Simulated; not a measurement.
# O8As2H4Rb2, r2SCAN: a self-consistent calculation at fixed positions

Program: an electronic-structure code (development build), plane waves with its own PAW datasets. The cell is a known structure type with other elements put in, at an estimated volume. It was generated, and needn't be a real material.

## Input

Lengths are in Å, energies in eV and positions fractional. Keys for the starting density, mixing and convergence are left out.

```yaml
crystal:
  lattice:
    - [0.0, 5.361481, 3.638291]
    - [0.0, -5.361481, 3.638291]
    - [5.425786, 0.0, -3.638291]
  atoms:
    - { symbol: O, position: [0.2758, 0.0476, 0.0566] }
    - { symbol: O, position: [0.991, 0.2192, 0.9434] }
    - { symbol: O, position: [0.9692, 0.241, 0.4434] }
    - { symbol: O, position: [0.7976, 0.5258, 0.5566] }
    - { symbol: As, position: [0.0, 0.0, 0.0] }
    - { symbol: As, position: [0.75, 0.25, 0.5] }
    - { symbol: H, position: [0.2784, 0.915, 0.9128] }
    - { symbol: H, position: [0.0022, 0.3656, 0.0872] }
    - { symbol: H, position: [0.1156, 0.2522, 0.5872] }
    - { symbol: H, position: [0.665, 0.5284, 0.4128] }
    - { symbol: Rb, position: [0.5165, 0.5165, 0.0] }
    - { symbol: Rb, position: [0.2665, 0.7665, 0.5] }
    - { symbol: O, position: [0.9748, 0.0312, 0.2292] }
    - { symbol: O, position: [0.802, 0.7456, 0.7708] }
    - { symbol: O, position: [0.4956, 0.052, 0.2708] }
    - { symbol: O, position: [0.7812, 0.2248, 0.7292] }
kpoints:
  mp_grid: { grid: [4, 4, 4], shift: [0.0, 0.0, 0.5] }
magnetization:
  spin_polarized: false
scf:
  occupations: { method: fermi_dirac }
  lower_state_search: "off"
hamiltonian:
  pseudopotentials: { kind: paw }
  xc: r2scan
basis:
  ecutwfc: 500
```

## Result

- Free energy: -20872.7990 eV per cell, -1304.5499 eV per atom (its zero depends on the PAW datasets)
- Energy extrapolated to zero smearing: -20872.7733 eV per cell
- Valence electrons: 100
- k-points at the start of the run: 15
- Spin: not polarised

Electrons near each atom are the smooth valence density's integral over a sphere (radii in Å: O 0.95, As 1.40, H 0.66, Rb 1.40). The spheres may overlap, only waves up to 11 Å⁻¹ are summed, and the values aren't ionic charges.

| Atom | Electrons |
|---|---|
| O 1 | 6.11 |
| O 2 | 6.11 |
| O 3 | 6.11 |
| O 4 | 6.11 |
| As 5 | 19.40 |
| As 6 | 19.40 |
| H 7 | 0.84 |
| H 8 | 0.84 |
| H 9 | 0.84 |
| H 10 | 0.84 |
| Rb 11 | 7.47 |
| Rb 12 | 7.47 |
| O 13 | 6.13 |
| O 14 | 6.13 |
| O 15 | 6.13 |
| O 16 | 6.13 |

Long-wave Fourier components of the smooth valence density, as its integral over the cell times exp(-iG·r), in electrons:

| h k l | d, Å | Re | Im |
|---|---|---|---|
| 0 1 0 | 5.265 | 19.0 | -20.6 |
| 0 1 -1 | 5.265 | 20.6 | 19.0 |
| 1 0 0 | 5.265 | 20.6 | 19.0 |
| 1 0 -1 | 5.265 | 19.0 | -20.6 |
| 1 -1 1 | 3.814 | 37.1 | 0.00 |
| 1 -1 -1 | 3.814 | 37.1 | 0.00 |
| 0 1 1 | 3.101 | 11.5 | -4.79 |
| 0 1 -2 | 3.101 | -4.79 | -11.5 |
| 1 0 1 | 3.101 | -4.79 | -11.5 |
| 1 0 -2 | 3.101 | 11.5 | -4.79 |
| 1 -2 0 | 3.076 | -6.65 | -13.7 |
| 1 -2 1 | 3.076 | 13.7 | -6.65 |
| 2 -1 0 | 3.076 | 13.7 | 6.65 |
| 2 -1 -1 | 3.076 | -6.65 | 13.7 |

This state isn't known to be the ground state.
